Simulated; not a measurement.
# W4P4, PBE with spin-orbit coupling: a self-consistent calculation at fixed positions

Program: an electronic-structure code (development build), plane waves with its own PAW datasets. The cell is strained, with displaced atoms. It was generated, and needn't be a real material.

## Input

Lengths are in Å, energies in eV and positions fractional. Keys for the starting density, mixing and convergence are left out.

```yaml
crystal:
  lattice:
    - [6.209983, 0.017718, -0.041544]
    - [0.016288, 5.660337, 0.011484]
    - [-0.021631, 0.006504, 3.250021]
  atoms:
    - { symbol: W, position: [0.179662, 0.028047, 0.245134] }
    - { symbol: W, position: [0.831389, 0.997669, 0.703038] }
    - { symbol: W, position: [0.686519, 0.526081, 0.776476] }
    - { symbol: W, position: [0.338001, 0.487867, 0.218417] }
    - { symbol: P, position: [0.655974, 0.203938, 0.238455] }
    - { symbol: P, position: [0.369829, 0.788854, 0.731012] }
    - { symbol: P, position: [0.133041, 0.284994, 0.791003] }
    - { symbol: P, position: [0.889084, 0.693964, 0.225901] }
kpoints:
  mp_grid: { grid: [3, 3, 6], shift: [0.5, 0.0, 0.5] }
magnetization:
  noncollinear: true
  spin_orbit: true
scf:
  occupations: { method: methfessel_paxton, width: 0.0523 }
hamiltonian:
  pseudopotentials: { kind: paw_fr }
  xc: pbe
basis:
  ecutwfc: 420
```

## Result

- Free energy: -44658.0790 eV per cell, -5582.2599 eV per atom (its zero depends on the PAW datasets)
- Energy extrapolated to zero smearing: -44658.0790 eV per cell
- Valence electrons: 76
- k-points at the start of the run: 27
- Spin: spinor wavefunctions, with every site's spin moment under 0.01 μB

Electrons near each atom are the smooth valence density's integral over a sphere (radii in Å: W 1.40, P 1.39). The spheres may overlap, only waves up to 11 Å⁻¹ are summed, and the values aren't ionic charges.

| Atom | Electrons |
|---|---|
| W 1 | 13.22 |
| W 2 | 13.13 |
| W 3 | 13.13 |
| W 4 | 13.06 |
| P 5 | 5.45 |
| P 6 | 5.31 |
| P 7 | 5.91 |
| P 8 | 5.55 |

Long-wave Fourier components of the smooth valence density, as its integral over the cell times exp(-iG·r), in electrons:

| h k l | d, Å | Re | Im |
|---|---|---|---|
| 1 0 0 | 6.210 | 0.81 | 0.47 |
| 0 1 0 | 5.660 | -0.12 | -0.96 |
| 1 1 0 | 4.195 | 12.5 | -1.90 |
| 1 -1 0 | 4.171 | 19.1 | 0.34 |
| 0 0 1 | 3.250 | 1.66 | -0.36 |
| 2 0 0 | 3.105 | -18.3 | 2.08 |
| 1 0 -1 | 2.895 | 18.2 | -2.87 |
| 1 0 1 | 2.864 | -21.1 | -1.21 |
| 0 2 0 | 2.830 | 21.2 | -3.97 |
| 0 1 1 | 2.823 | -7.60 | -0.51 |
| 0 1 -1 | 2.813 | -1.56 | -0.41 |
| 2 1 0 | 2.729 | -5.34 | 0.12 |
| 2 -1 0 | 2.716 | 4.75 | -1.82 |
| 1 2 0 | 2.581 | 2.26 | -0.31 |

This state isn't known to be the ground state.
